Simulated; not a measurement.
# Be8Se8, r2SCAN: a self-consistent calculation at fixed positions

Program: an electronic-structure code (development build), plane waves with its own PAW datasets. The cell is a known structure type with other elements put in, at an estimated volume. It was generated, and needn't be a real material.

## Input

Lengths are in Å, energies in eV and positions fractional. Keys for the starting density, mixing and convergence are left out.

```yaml
crystal:
  lattice:
    - [5.915112, 0.0, 0.0]
    - [0.0, 5.514972, 0.0]
    - [0.885588, 0.0, 9.620599]
  atoms:
    - { symbol: Be, position: [0.8857, 0.3892, 0.3251] }
    - { symbol: Be, position: [0.6143, 0.8892, 0.1749] }
    - { symbol: Be, position: [0.1143, 0.6108, 0.6749] }
    - { symbol: Be, position: [0.3857, 0.1108, 0.8251] }
    - { symbol: Be, position: [0.177, 0.6725, 0.0409] }
    - { symbol: Be, position: [0.323, 0.1725, 0.4591] }
    - { symbol: Be, position: [0.823, 0.3275, 0.9591] }
    - { symbol: Be, position: [0.677, 0.8275, 0.5409] }
    - { symbol: Se, position: [0.0122, 0.8994, 0.2954] }
    - { symbol: Se, position: [0.4878, 0.3994, 0.2046] }
    - { symbol: Se, position: [0.9878, 0.1006, 0.7046] }
    - { symbol: Se, position: [0.5122, 0.6006, 0.7954] }
    - { symbol: Se, position: [0.1881, 0.1599, 0.1051] }
    - { symbol: Se, position: [0.3119, 0.6599, 0.3949] }
    - { symbol: Se, position: [0.8119, 0.8401, 0.8949] }
    - { symbol: Se, position: [0.6881, 0.3401, 0.6051] }
kpoints:
  mp_grid: { grid: [3, 3, 2], shift: [0.5, 0.0, 0.5] }
magnetization:
  spin_polarized: false
scf:
  occupations: { method: fermi_dirac }
  lower_state_search: "off"
hamiltonian:
  pseudopotentials: { kind: paw }
  xc: r2scan
basis:
  ecutwfc: 500
```

## Result

- Free energy: -44554.3550 eV per cell, -2784.6472 eV per atom (its zero depends on the PAW datasets)
- Energy extrapolated to zero smearing: -44554.2216 eV per cell
- Valence electrons: 144
- k-points at the start of the run: 6
- Spin: not polarised

Electrons near each atom are the smooth valence density's integral over a sphere (radii in Å: Be 1.31, Se 1.40). The spheres may overlap, only waves up to 11 Å⁻¹ are summed, and the values aren't ionic charges.

| Atom | Electrons |
|---|---|
| Be 1 | 1.13 |
| Be 2 | 1.13 |
| Be 3 | 1.13 |
| Be 4 | 1.13 |
| Be 5 | 1.13 |
| Be 6 | 1.13 |
| Be 7 | 1.13 |
| Be 8 | 1.13 |
| Se 9 | 15.02 |
| Se 10 | 15.02 |
| Se 11 | 15.02 |
| Se 12 | 15.02 |
| Se 13 | 15.02 |
| Se 14 | 15.02 |
| Se 15 | 15.02 |
| Se 16 | 15.02 |

Long-wave Fourier components of the smooth valence density, as the integral over the cell of the density times exp(-iG·r), in electrons:

| h k l | d, Å | Re | Im |
|---|---|---|---|
| 1 0 1 | 5.242 | -32.1 | 0.00 |
| 1 0 -1 | 4.830 | 34.3 | 0.00 |
| 0 0 2 | 4.810 | -30.6 | 0.00 |
| 0 1 1 | 4.785 | 10.1 | 0.00 |
| 0 1 -1 | 4.785 | 10.1 | 0.00 |
| 1 1 0 | 4.026 | 48.4 | 0.00 |
| 1 -1 0 | 4.026 | 48.4 | 0.00 |
| 1 1 1 | 3.800 | -12.1 | 0.00 |
| 1 -1 1 | 3.800 | 12.1 | 0.00 |
| 1 1 -1 | 3.634 | -45.9 | 0.00 |
| 1 -1 -1 | 3.634 | 45.9 | 0.00 |
| 0 1 2 | 3.625 | -52.3 | 0.00 |
| 0 1 -2 | 3.625 | 52.3 | 0.00 |
| 1 1 2 | 3.187 | -46.9 | 0.00 |

This state isn't known to be the ground state.
